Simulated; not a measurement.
# Li4Fe2Si2O8, r2SCAN: a self-consistent calculation at fixed positions

Program: an electronic-structure code (development build), plane waves with its own PAW datasets. The cell is a slab in vacuum. It was generated, and needn't be a real material.

## Input

Lengths are in Å, energies in eV and positions fractional. Keys for the starting density, mixing and convergence are left out.

```yaml
crystal:
  lattice:
    - [6.327927, 0.0, 0.0]
    - [0.000872, -5.011539, 0.0]
    - [0.0, 0.0, 14.447668]
  atoms:
    - { symbol: Li, position: [0.248767, 0.014548, 0.313012] }
    - { symbol: Li, position: [0.260531, 0.505033, 0.063961] }
    - { symbol: Li, position: [0.764525, 0.024922, 0.309893] }
    - { symbol: Li, position: [0.744169, 0.511124, 0.064639] }
    - { symbol: Fe, position: [0.498662, 0.99955, 0.121129] }
    - { symbol: Fe, position: [0.995374, 0.511856, 0.251579] }
    - { symbol: Si, position: [0.004093, 0.031326, 0.122051] }
    - { symbol: Si, position: [0.506757, 0.511959, 0.256712] }
    - { symbol: O, position: [0.213219, 0.904397, 0.072228] }
    - { symbol: O, position: [0.280942, 0.40841, 0.305912] }
    - { symbol: O, position: [0.786521, 0.908417, 0.068173] }
    - { symbol: O, position: [0.708923, 0.392514, 0.304801] }
    - { symbol: O, position: [0.002441, 0.911628, 0.23657] }
    - { symbol: O, position: [0.493351, 0.4333, 0.136099] }
    - { symbol: O, position: [0.499313, 0.856987, 0.251657] }
    - { symbol: O, position: [0.996075, 0.34924, 0.122866] }
kpoints:
  mp_grid: { grid: [3, 4, 1], shift: [0.5, 0.5, 0.0] }
magnetization:
  spin_polarized: false
scf:
  occupations: { method: fermi_dirac }
  lower_state_search: "off"
hamiltonian:
  pseudopotentials: { kind: paw }
  xc: r2scan
basis:
  ecutwfc: 500
```

## Result

- Free energy: -15627.2813 eV per cell, -976.7051 eV per atom (its zero depends on the PAW datasets)
- Energy extrapolated to zero smearing: -15627.2391 eV per cell
- Valence electrons: 100
- k-points at the start of the run: 6
- Spin: not polarised

Electrons near each atom are the smooth valence density's integral over a sphere (radii in Å: Li 1.40, Fe 1.40, Si 1.40, O 0.95). The spheres may overlap, only waves up to 11 Å⁻¹ are summed, and the values aren't ionic charges.

| Atom | Electrons |
|---|---|
| Li 1 | 3.21 |
| Li 2 | 3.34 |
| Li 3 | 3.40 |
| Li 4 | 3.26 |
| Fe 5 | 15.52 |
| Fe 6 | 15.57 |
| Si 7 | 6.64 |
| Si 8 | 6.35 |
| O 9 | 5.83 |
| O 10 | 5.79 |
| O 11 | 5.78 |
| O 12 | 5.88 |
| O 13 | 5.79 |
| O 14 | 5.76 |
| O 15 | 5.79 |
| O 16 | 5.89 |

Long-wave Fourier components of the smooth valence density, as its integral over the cell times exp(-iG·r), in electrons:

| h k l | d, Å | Re | Im |
|---|---|---|---|
| 0 0 1 | 14.448 | 32.3 | -77.5 |
| 0 0 2 | 7.224 | -31.1 | -31.6 |
| 1 0 0 | 6.328 | 0.02 | 0.04 |
| 1 0 1 | 5.796 | -4.53 | -2.03 |
| 1 0 -1 | 5.796 | -4.54 | 2.03 |
| 0 1 0 | 5.011 | 0.12 | 0.66 |
| 0 0 3 | 4.816 | -1.38 | 0.11 |
| 1 0 2 | 4.760 | -8.06 | 7.02 |
| 1 0 -2 | 4.760 | -7.55 | -7.35 |
| 0 1 1 | 4.735 | 11.5 | 8.54 |
| 0 1 -1 | 4.735 | 12.8 | -1.46 |
| 0 1 2 | 4.118 | 17.2 | -13.0 |
| 0 1 -2 | 4.118 | 11.8 | 15.4 |
| 1 1 0 | 3.929 | -14.7 | -0.34 |

This state isn't known to be the ground state.
